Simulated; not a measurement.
# C4OH10, a composed functional: a self-consistent calculation at fixed positions

Program: an electronic-structure code (development build), plane waves with its own PAW datasets. The system is an isolated atom, molecule or cluster in a periodic box.

## Input

Lengths are in Å, energies in eV and positions fractional. Keys for the starting density, mixing and convergence are left out.

```yaml
crystal:
  lattice:
    - [13.233708, 0.0, 0.0]
    - [0.0, 13.803765, 0.0]
    - [0.0, 0.0, 14.480232]
  atoms:
    - { symbol: C, position: [0.50783285, 0.40354982, 0.388763405] }
    - { symbol: C, position: [0.432599418, 0.463708929, 0.438405554] }
    - { symbol: C, position: [0.472284605, 0.542823645, 0.486782762] }
    - { symbol: O, position: [0.543892884, 0.512898059, 0.565344895] }
    - { symbol: C, position: [0.580723043, 0.598769595, 0.608455441] }
    - { symbol: H, position: [0.559145635, 0.358190147, 0.438710553] }
    - { symbol: H, position: [0.5651484, 0.450994812, 0.359236817] }
    - { symbol: H, position: [0.4798079, 0.358080892, 0.341352584] }
    - { symbol: H, position: [0.392258264, 0.406528384, 0.491742285] }
    - { symbol: H, position: [0.373505629, 0.480319728, 0.392482305] }
    - { symbol: H, position: [0.516397733, 0.587010848, 0.441020013] }
    - { symbol: H, position: [0.412985694, 0.589168262, 0.518141907] }
    - { symbol: H, position: [0.626494371, 0.573974677, 0.658647416] }
    - { symbol: H, position: [0.619716995, 0.631349901, 0.554302655] }
    - { symbol: H, position: [0.518042888, 0.641919108, 0.629351637] }
kpoints:
  mp_grid: { grid: [1, 1, 1], shift: [0.0, 0.0, 0.0] }
magnetization:
  spin_polarized: false
scf:
  occupations: { method: fermi_dirac }
  lower_state_search: "off"
hamiltonian:
  pseudopotentials: { kind: paw }
  xc: { exchange: r2scan, correlation: pbe }
basis:
  ecutwfc: 500
```

## Result

- Free energy: -1736.0374 eV per cell, -115.7358 eV per atom (its zero depends on the PAW datasets)
- Energy extrapolated to zero smearing: -1736.0374 eV per cell
- Valence electrons: 32
- k-points at the start of the run: 1
- Spin: not polarised

Electrons near each atom are the smooth valence density's integral over a sphere (radii in Å: C 1.06, O 0.95, H 0.66). The spheres may overlap, only waves up to 11 Å⁻¹ are summed, and the values aren't ionic charges.

| Atom | Electrons |
|---|---|
| C 1 | 4.74 |
| C 2 | 4.85 |
| C 3 | 4.76 |
| O 4 | 5.90 |
| C 5 | 4.94 |
| H 6 | 0.80 |
| H 7 | 0.89 |
| H 8 | 1.01 |
| H 9 | 0.75 |
| H 10 | 0.94 |
| H 11 | 0.92 |
| H 12 | 0.88 |
| H 13 | 1.00 |
| H 14 | 0.97 |
| H 15 | 0.93 |

Long-wave Fourier components of the smooth valence density, as its integral over the cell times exp(-iG·r), in electrons:

| h k l | d, Å | Re | Im |
|---|---|---|---|
| 0 0 1 | 14.480 | -26.8 | -0.42 |
| 0 1 0 | 13.804 | -27.6 | 1.04 |
| 1 0 0 | 13.234 | -28.8 | 1.85 |
| 0 1 1 | 9.991 | 17.9 | -0.80 |
| 0 1 -1 | 9.991 | 28.8 | -1.39 |
| 1 0 1 | 9.769 | 20.9 | -0.30 |
| 1 0 -1 | 9.769 | 27.4 | -1.71 |
| 1 1 0 | 9.553 | 22.8 | -1.86 |
| 1 -1 0 | 9.553 | 26.9 | -0.61 |
| 1 1 1 | 7.974 | -11.9 | -0.26 |
| 1 1 -1 | 7.974 | -27.1 | 2.97 |
| 1 -1 1 | 7.974 | -24.7 | 0.41 |
| 1 -1 -1 | 7.974 | -20.6 | -0.87 |
| 0 0 2 | 7.240 | 14.6 | 0.38 |

This state isn't known to be the ground state.
